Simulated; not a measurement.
# Ca4H4Br4, a composed functional: a self-consistent calculation at fixed positions

Program: an electronic-structure code (development build), plane waves with its own PAW datasets. The cell is a known structure type with other elements put in, at an estimated volume, with no exact symmetry. It was generated, and needn't be a real material.

## Input

Lengths are in Å, energies in eV and positions fractional. Keys for the starting density, mixing and convergence are left out.

```yaml
crystal:
  lattice:
    - [7.67512264, -0.01780239, 0.00326414]
    - [-0.00890119, 3.8259763, -0.00229796]
    - [0.00334618, -0.00471341, 7.84448435]
  atoms:
    - { symbol: Ca, position: [0.998614, 0.454641, 0.118857] }
    - { symbol: Ca, position: [0.51583, 0.480545, 0.151019] }
    - { symbol: Ca, position: [0.239667, 0.96285, 0.849767] }
    - { symbol: Ca, position: [0.759985, 0.023478, 0.849207] }
    - { symbol: H, position: [0.00481, 0.006963, 0.004994] }
    - { symbol: H, position: [0.494096, 0.94087, 0.000998] }
    - { symbol: H, position: [0.23823, 0.49456, 0.984183] }
    - { symbol: H, position: [0.721495, 0.533602, 0.009328] }
    - { symbol: Br, position: [0.014336, 0.534433, 0.668145] }
    - { symbol: Br, position: [0.483912, 0.463455, 0.648592] }
    - { symbol: Br, position: [0.266212, 0.008717, 0.361184] }
    - { symbol: Br, position: [0.778787, 0.094019, 0.321429] }
kpoints:
  mp_grid: { grid: [3, 5, 3], shift: [0.5, 0.5, 0.5] }
magnetization:
  spin_polarized: false
scf:
  occupations: { method: fermi_dirac, width: 0.057 }
  lower_state_search: "off"
hamiltonian:
  pseudopotentials: { kind: paw }
  xc: { exchange: { slater: 0.54, b88: 0.46 }, correlation: pbe }
basis:
  ecutwfc: 420
```

## Result

- Free energy: -18086.6628 eV per cell, -1507.2219 eV per atom (its zero depends on the PAW datasets)
- Energy extrapolated to zero smearing: -18086.6628 eV per cell
- Valence electrons: 72
- k-points at the start of the run: 23
- Spin: not polarised

Electrons near each atom are the smooth valence density's integral over a sphere (radii in Å: Ca 1.40, H 0.66, Br 1.40). The spheres may overlap, only waves up to 11 Å⁻¹ are summed, and the values aren't ionic charges.

| Atom | Electrons |
|---|---|
| Ca 1 | 8.59 |
| Ca 2 | 8.51 |
| Ca 3 | 8.53 |
| Ca 4 | 8.43 |
| H 5 | 0.70 |
| H 6 | 0.64 |
| H 7 | 0.67 |
| H 8 | 0.68 |
| Br 9 | 6.08 |
| Br 10 | 6.04 |
| Br 11 | 6.02 |
| Br 12 | 6.10 |

Long-wave Fourier components of the smooth valence density, as its integral over the cell times exp(-iG·r), in electrons:

| h k l | d, Å | Re | Im |
|---|---|---|---|
| 0 0 1 | 7.845 | 12.6 | 1.17 |
| 1 0 0 | 7.675 | 1.50 | -0.45 |
| 1 0 1 | 5.488 | 4.61 | 3.85 |
| 1 0 -1 | 5.484 | -0.13 | 0.43 |
| 0 0 2 | 3.922 | -9.09 | -0.44 |
| 2 0 0 | 3.837 | 0.25 | 0.71 |
| 0 1 0 | 3.826 | -0.49 | -4.28 |
| 1 0 2 | 3.494 | 2.17 | -0.63 |
| 1 0 -2 | 3.491 | -0.14 | -2.54 |
| 2 0 1 | 3.448 | 1.68 | -9.69 |
| 2 0 -1 | 3.446 | 0.03 | 5.29 |
| 0 1 -1 | 3.440 | 3.57 | -7.40 |
| 0 1 1 | 3.437 | -4.94 | 7.59 |
| 1 -1 0 | 3.430 | -2.77 | -0.51 |

This state isn't known to be the ground state.
